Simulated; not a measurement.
# Ta2I4O2Ti, PBE +U: a self-consistent calculation at fixed positions

Program: an electronic-structure code (development build), plane waves with its own PAW datasets. The cell is a crystal's, with a point defect. It was generated, and needn't be a real material.

## Input

Lengths are in Å, energies in eV and positions fractional. Keys for the starting density, mixing and convergence are left out.

```yaml
crystal:
  lattice:
    - [0.052162, 3.981162, 0.033849]
    - [7.757739, -1.887243, 0.010056]
    - [1.98388, -0.036425, -7.307242]
  atoms:
    - { symbol: Ta, position: [0.964484, 0.986151, 0.697572] }
    - { symbol: Ta, position: [0.033205, 7.9e-05, 0.297848] }
    - { symbol: I, position: [0.131882, 0.244662, 0.940536] }
    - { symbol: I, position: [0.830571, 0.743059, 0.072869] }
    - { symbol: I, position: [0.171912, 0.300121, 0.442979] }
    - { symbol: I, position: [0.869179, 0.678095, 0.569135] }
    - { symbol: O, position: [0.505216, 0.012618, 0.720517] }
    - { symbol: O, position: [0.52979, 0.020716, 0.275632] }
    - { symbol: Ti, position: [0.324377, 0.678369, 0.783862] }
kpoints:
  mp_grid: { grid: [5, 3, 3], shift: [0.5, 0.0, 0.0] }
magnetization:
  spin_polarized: true
scf:
  occupations: { method: cold, width: 0.0493 }
hamiltonian:
  pseudopotentials: { kind: paw }
  xc: pbe
  hubbard:
    projectors: atomic
    sites:
      - { species: Ti, l: d, u_eff: 1.05 }
      - { species: O, l: p, u_eff: 2.63 }
total_charge: 1
basis:
  ecutwfc: 420
```

## Result

- Free energy: -53561.0285 eV per cell, -5951.2254 eV per atom (its zero depends on the PAW datasets)
- Energy extrapolated to zero smearing: -53561.0276 eV per cell
- Valence electrons: 117
- k-points at the start of the run: 23
- Spin: collinear
- Total spin moment of the cell: about 2.2 μB

Electrons near each atom are the smooth valence density's integral over a sphere (radii in Å: Ta 1.40, I 1.40, O 0.95, Ti 1.40). The spheres may overlap, only waves up to 11 Å⁻¹ are summed, and the values aren't ionic charges. The spin moments are the program's own, from other spheres that don't overlap.

| Atom | Electrons | Spin moment, μB |
|---|---|---|
| Ta 1 | 11.31 | -0.02 |
| Ta 2 | 11.18 | 0.05 |
| I 3 | 15.06 | -0.01 |
| I 4 | 15.09 | 0.01 |
| I 5 | 15.10 | 0.01 |
| I 6 | 15.29 | 0.00 |
| O 7 | 5.72 | 0.02 |
| O 8 | 5.71 | 0.00 |
| Ti 9 | 10.89 | 1.39 |

Long-wave Fourier components of the smooth valence density, as its integral over the cell times exp(-iG·r), in electrons:

| h k l | d, Å | Re | Im |
|---|---|---|---|
| 0 1 0 | 7.516 | 17.9 | 8.54 |
| 0 0 1 | 7.313 | -6.86 | 10.3 |
| 0 1 1 | 6.088 | -8.44 | -2.64 |
| 0 1 -1 | 4.672 | 8.62 | 6.85 |
| 1 0 0 | 3.876 | 30.2 | -6.54 |
| 1 -1 0 | 3.819 | 32.7 | 5.21 |
| 0 2 1 | 3.762 | -2.98 | -5.45 |
| 0 2 0 | 3.758 | -20.5 | -11.4 |
| 0 1 2 | 3.685 | 5.65 | -9.49 |
| 0 0 2 | 3.657 | 2.60 | 0.17 |
| 1 -1 -1 | 3.505 | 7.80 | 11.8 |
| 1 0 1 | 3.498 | 1.47 | -0.69 |
| 1 0 -1 | 3.356 | -8.65 | 3.07 |
| 1 -1 1 | 3.277 | -4.41 | -1.90 |

This state isn't known to be the ground state.
